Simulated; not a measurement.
# Li4Zn2Sn2Se8, LDA: a self-consistent calculation at fixed positions

Program: an electronic-structure code (development build), plane waves with its own PAW datasets. The cell is a slab in vacuum. It was generated, and needn't be a real material.

## Input

Lengths are in Å, energies in eV and positions fractional. Keys for the starting density, mixing and convergence are left out.

```yaml
crystal:
  lattice:
    - [6.571317, 0.0, 0.0]
    - [-0.102902, 6.852341, 0.0]
    - [0.0, 0.0, 15.878493]
  atoms:
    - { symbol: Li, position: [0.361276, 0.201178, 0.202505] }
    - { symbol: Li, position: [0.895176, 0.849526, 0.434907] }
    - { symbol: Li, position: [0.353882, 0.666871, 0.053385] }
    - { symbol: Li, position: [0.878664, 0.346394, 0.31513] }
    - { symbol: Zn, position: [0.354051, 0.692438, 0.315394] }
    - { symbol: Zn, position: [0.87596, 0.316424, 0.081508] }
    - { symbol: Sn, position: [0.857014, 0.838758, 0.200697] }
    - { symbol: Sn, position: [0.377925, 0.169472, 0.465969] }
    - { symbol: Se, position: [0.528896, 0.800383, 0.194318] }
    - { symbol: Se, position: [0.000281, 0.171216, 0.434587] }
    - { symbol: Se, position: [0.540451, 0.324847, 0.317933] }
    - { symbol: Se, position: [0.998893, 0.658285, 0.040808] }
    - { symbol: Se, position: [0.465815, 0.853436, 0.44547] }
    - { symbol: Se, position: [0.027131, 0.142805, 0.207257] }
    - { symbol: Se, position: [0.027564, 0.673365, 0.314812] }
    - { symbol: Se, position: [0.511276, 0.325917, 0.06631] }
kpoints:
  mp_grid: { grid: [3, 3, 1], shift: [0.0, 0.5, 0.0] }
magnetization:
  spin_polarized: false
scf:
  occupations: { method: fermi_dirac }
  lower_state_search: "off"
hamiltonian:
  pseudopotentials: { kind: paw }
  xc: lda
basis:
  ecutwfc: 420
```

## Result

- Free energy: -62128.7964 eV per cell, -3883.0498 eV per atom (its zero depends on the PAW datasets)
- Energy extrapolated to zero smearing: -62128.6897 eV per cell
- Valence electrons: 192
- k-points at the start of the run: 5
- Spin: not polarised

Electrons near each atom are the smooth valence density's integral over a sphere (radii in Å: Li 1.40, Zn 1.40, Sn 1.40, Se 1.40). The spheres may overlap, only waves up to 11 Å⁻¹ are summed, and the values aren't ionic charges.

| Atom | Electrons |
|---|---|
| Li 1 | 3.07 |
| Li 2 | 2.77 |
| Li 3 | 2.70 |
| Li 4 | 3.28 |
| Zn 5 | 11.56 |
| Zn 6 | 11.12 |
| Sn 7 | 12.67 |
| Sn 8 | 12.36 |
| Se 9 | 15.35 |
| Se 10 | 15.02 |
| Se 11 | 14.97 |
| Se 12 | 14.89 |
| Se 13 | 15.20 |
| Se 14 | 15.21 |
| Se 15 | 15.35 |
| Se 16 | 14.90 |

Long-wave Fourier components of the smooth valence density, as the integral over the cell of the density times exp(-iG·r), in electrons:

| h k l | d, Å | Re | Im |
|---|---|---|---|
| 0 0 1 | 15.879 | -6.61 | -121 |
| 0 0 2 | 7.939 | -0.19 | 4.29 |
| 0 1 0 | 6.852 | 4.91 | -0.18 |
| 1 0 0 | 6.571 | 1.19 | -1.22 |
| 0 1 1 | 6.292 | -19.1 | 0.82 |
| 0 1 -1 | 6.292 | -34.6 | 6.76 |
| 1 0 1 | 6.071 | 18.4 | 17.2 |
| 1 0 -1 | 6.071 | 12.2 | 22.9 |
| 0 0 3 | 5.293 | -0.10 | -31.8 |
| 0 1 2 | 5.187 | -4.94 | -18.9 |
| 0 1 -2 | 5.187 | 2.33 | -23.2 |
| 1 0 2 | 5.062 | 13.4 | -14.1 |
| 1 0 -2 | 5.062 | -22.8 | 0.26 |
| 1 -1 0 | 4.779 | -3.78 | -4.31 |

This state isn't known to be the ground state.
